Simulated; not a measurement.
# Fe2In4S8, PBE +U: a self-consistent calculation at fixed positions

Program: an electronic-structure code (development build), plane waves with its own PAW datasets. The cell matches entry 9012326 of the Crystallography Open Database, at 1.028 times its volume per atom.

## Input

Lengths are in Å, energies in eV and positions fractional. Keys for the starting density, mixing and convergence are left out.

```yaml
crystal:
  lattice:
    - [0.0, 5.347301, 5.347301]
    - [5.347301, 0.0, 5.347301]
    - [5.347301, 5.347301, 0.0]
  atoms:
    - { symbol: Fe, position: [0.0, 0.0, 0.0] }
    - { symbol: Fe, position: [0.25, 0.25, 0.25] }
    - { symbol: In, position: [0.625, 0.625, 0.625] }
    - { symbol: In, position: [0.125, 0.625, 0.625] }
    - { symbol: In, position: [0.625, 0.625, 0.125] }
    - { symbol: In, position: [0.625, 0.125, 0.625] }
    - { symbol: S, position: [0.384, 0.384, 0.384] }
    - { symbol: S, position: [0.402, 0.866, 0.866] }
    - { symbol: S, position: [0.384, 0.384, 0.848] }
    - { symbol: S, position: [0.866, 0.402, 0.866] }
    - { symbol: S, position: [0.848, 0.384, 0.384] }
    - { symbol: S, position: [0.866, 0.866, 0.866] }
    - { symbol: S, position: [0.384, 0.848, 0.384] }
    - { symbol: S, position: [0.866, 0.866, 0.402] }
kpoints:
  mp_grid: { grid: [3, 3, 3], shift: [0.0, 0.0, 0.0] }
magnetization:
  spin_polarized: false
scf:
  occupations: { method: gaussian, width: 0.0672 }
  lower_state_search: "off"
hamiltonian:
  pseudopotentials: { kind: paw }
  xc: pbe
  hubbard:
    projectors: all-electron-ortho-atomic
    sites: [{ species: Fe, l: d, u_eff: 1.59 }]
basis:
  ecutwfc: 420
```

## Result

- Free energy: -38568.0049 eV per cell, -2754.8575 eV per atom (its zero depends on the PAW datasets)
- Energy extrapolated to zero smearing: -38567.9801 eV per cell
- Valence electrons: 132
- k-points at the start of the run: 4
- Spin: not polarised

Electrons near each atom are the smooth valence density's integral over a sphere (radii in Å: Fe 1.40, In 1.40, S 1.32). The spheres may overlap, only waves up to 11 Å⁻¹ are summed, and the values aren't ionic charges.

| Atom | Electrons |
|---|---|
| Fe 1 | 15.18 |
| Fe 2 | 15.18 |
| In 3 | 11.51 |
| In 4 | 11.51 |
| In 5 | 11.51 |
| In 6 | 11.51 |
| S 7 | 5.35 |
| S 8 | 5.35 |
| S 9 | 5.35 |
| S 10 | 5.35 |
| S 11 | 5.35 |
| S 12 | 5.35 |
| S 13 | 5.35 |
| S 14 | 5.35 |

Eigenvalues of the Hubbard occupation matrices (for one spin):

- Fe 1 3d: 0.48 0.48 0.48 0.97 0.97
- Fe 2 3d: 0.48 0.48 0.48 0.97 0.97

Long-wave Fourier components of the smooth valence density, as its integral over the cell times exp(-iG·r), in electrons:

| h k l | d, Å | Re | Im |
|---|---|---|---|
| 0 0 1 | 6.175 | -3.49 | 3.49 |
| 0 1 0 | 6.175 | -3.49 | 3.49 |
| 1 0 0 | 6.175 | -3.49 | 3.49 |
| 1 1 1 | 6.175 | -3.49 | -3.49 |
| 1 2 1 | 3.781 | 25.7 | 0.00 |
| 2 1 1 | 3.781 | 25.7 | 0.00 |
| 0 1 -1 | 3.781 | 25.7 | 0.00 |
| 1 0 -1 | 3.781 | 25.7 | 0.00 |
| 1 1 2 | 3.781 | 25.7 | 0.00 |
| 1 -1 0 | 3.781 | 25.7 | 0.00 |
| 0 1 2 | 3.224 | 22.6 | 22.6 |
| 0 2 1 | 3.224 | 22.6 | 22.6 |
| 1 0 2 | 3.224 | 22.6 | 22.6 |
| 1 1 -1 | 3.224 | 22.6 | -22.6 |

A later search on this cell and these settings reached a state 11 meV per atom lower, so the state above isn't the ground state.
